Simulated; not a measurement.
# Ni4In2, r2SCAN: a self-consistent calculation at fixed positions

Program: an electronic-structure code (development build), plane waves with its own PAW datasets. The cell is a crystal's, with a point defect. It was generated, and needn't be a real material.

## Input

Lengths are in Å, energies in eV and positions fractional. Keys for the starting density, mixing and convergence are left out.

```yaml
crystal:
  lattice:
    - [4.280549, 0.021085, -0.002802]
    - [-2.122015, 3.720109, -0.020669]
    - [-0.003392, -0.03085, 5.135292]
  atoms:
    - { symbol: Ni, position: [0.348575, 0.733905, 0.788567] }
    - { symbol: Ni, position: [0.617902, 0.352878, 0.305325] }
    - { symbol: Ni, position: [0.006717, 0.997154, 0.987608] }
    - { symbol: In, position: [0.045324, 0.94698, 0.502338] }
    - { symbol: Ni, position: [0.273931, 0.582233, 0.272242] }
    - { symbol: In, position: [0.599351, 0.408234, 0.800767] }
kpoints:
  mp_grid: { grid: [5, 5, 4], shift: [0.0, 0.0, 0.5] }
magnetization:
  spin_polarized: false
scf:
  occupations: { method: fermi_dirac }
  lower_state_search: "off"
hamiltonian:
  pseudopotentials: { kind: paw }
  xc: r2scan
basis:
  ecutwfc: 500
```

## Result

- Free energy: -34601.8313 eV per cell, -5766.9719 eV per atom (its zero depends on the PAW datasets)
- Energy extrapolated to zero smearing: -34601.7506 eV per cell
- Valence electrons: 98
- k-points at the start of the run: 50
- Spin: not polarised

Electrons near each atom are the smooth valence density's integral over a sphere (radii in Å: Ni 1.38, In 1.40). The spheres may overlap, only waves up to 11 Å⁻¹ are summed, and the values aren't ionic charges.

| Atom | Electrons |
|---|---|
| Ni 1 | 18.10 |
| Ni 2 | 17.96 |
| Ni 3 | 17.84 |
| In 4 | 11.99 |
| Ni 5 | 17.83 |
| In 6 | 12.15 |

Long-wave Fourier components of the smooth valence density, as the integral over the cell of the density times exp(-iG·r), in electrons:

| h k l | d, Å | Re | Im |
|---|---|---|---|
| 0 0 1 | 5.135 | 5.10 | -4.17 |
| 0 1 0 | 3.730 | -7.60 | 8.67 |
| 1 0 0 | 3.729 | -5.69 | -14.8 |
| 1 -1 0 | 3.697 | 7.39 | -5.42 |
| 0 1 -1 | 3.035 | 21.7 | -10.9 |
| 1 0 -1 | 3.027 | 4.27 | -0.09 |
| 1 -1 1 | 3.007 | 4.85 | 6.21 |
| 1 0 1 | 3.007 | 8.25 | -1.87 |
| 0 1 1 | 3.001 | -4.31 | 15.9 |
| 1 -1 -1 | 2.994 | 9.07 | 6.55 |
| 0 0 2 | 2.567 | -19.1 | 23.1 |
| 1 1 0 | 2.159 | 49.2 | 4.98 |
| 1 -2 0 | 2.141 | 41.2 | 6.30 |
| 2 -1 0 | 2.140 | 45.4 | 12.2 |

This state isn't known to be the ground state. Spin polarisation was switched off, and a magnetic state may lie much lower.
